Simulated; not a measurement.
# CaTiO3, r2SCAN +U: a self-consistent calculation at fixed positions

Program: an electronic-structure code (development build), plane waves with its own PAW datasets. The cell is disordered. It was generated, and needn't be a real material.

## Input

Lengths are in Å, energies in eV and positions fractional. Keys for the starting density, mixing and convergence are left out.

```yaml
crystal:
  lattice:
    - [3.770937, 0.232142, -0.162126]
    - [0.132488, 4.543816, -0.16157]
    - [0.501739, 0.129466, 3.351738]
  atoms:
    - { symbol: Ca, position: [0.875112, 0.543627, 0.096779] }
    - { symbol: Ti, position: [0.241239, 0.111201, 0.553555] }
    - { symbol: O, position: [0.408843, 0.559158, 0.649639] }
    - { symbol: O, position: [0.72058, 0.006935, 0.859217] }
    - { symbol: O, position: [0.352821, 0.817947, 0.041607] }
kpoints:
  mp_grid: { grid: [5, 4, 5], shift: [0.0, 0.0, 0.0] }
magnetization:
  spin_polarized: false
scf:
  occupations: { method: cold, width: 0.2558 }
  lower_state_search: "off"
hamiltonian:
  pseudopotentials: { kind: paw }
  xc: r2scan
  hubbard:
    projectors: all-electron-ortho-atomic
    sites: [{ species: Ti, l: d, u_eff: 2.09 }]
basis:
  ecutwfc: 500
```

## Result

- Free energy: -6028.2101 eV per cell, -1205.6420 eV per atom (its zero depends on the PAW datasets)
- Energy extrapolated to zero smearing: -6028.2271 eV per cell
- Valence electrons: 40
- k-points at the start of the run: 51
- Spin: not polarised

Electrons near each atom are the smooth valence density's integral over a sphere (radii in Å: Ca 1.40, Ti 1.40, O 0.95). The spheres may overlap, only waves up to 11 Å⁻¹ are summed, and the values aren't ionic charges.

| Atom | Electrons |
|---|---|
| Ca 1 | 8.76 |
| Ti 2 | 10.81 |
| O 3 | 5.63 |
| O 4 | 5.63 |
| O 5 | 5.70 |

Eigenvalues of the Hubbard occupation matrices (for one spin):

- Ti 2 3d: 0.11 0.18 0.20 0.35 0.38

Long-wave Fourier components of the smooth valence density, as the integral over the cell of the density times exp(-iG·r), in electrons:

| h k l | d, Å | Re | Im |
|---|---|---|---|
| 0 1 0 | 4.529 | 2.48 | 2.67 |
| 1 0 0 | 3.744 | -3.03 | -5.39 |
| 0 0 1 | 3.372 | 2.57 | 5.44 |
| 1 1 0 | 3.025 | -3.19 | -6.99 |
| 1 -1 0 | 2.764 | -0.49 | -1.15 |
| 0 1 -1 | 2.708 | -4.57 | 3.61 |
| 0 1 1 | 2.701 | 0.08 | 11.9 |
| 1 0 1 | 2.651 | 3.92 | 5.28 |
| 1 0 -1 | 2.382 | 0.02 | 12.9 |
| 1 1 1 | 2.353 | -4.62 | 4.44 |
| 0 2 0 | 2.265 | 8.50 | -7.77 |
| 1 -1 1 | 2.228 | -15.6 | 6.38 |
| 1 1 -1 | 2.162 | 3.12 | -1.57 |
| 1 -1 -1 | 2.058 | -4.35 | -2.24 |

This state isn't known to be the ground state.
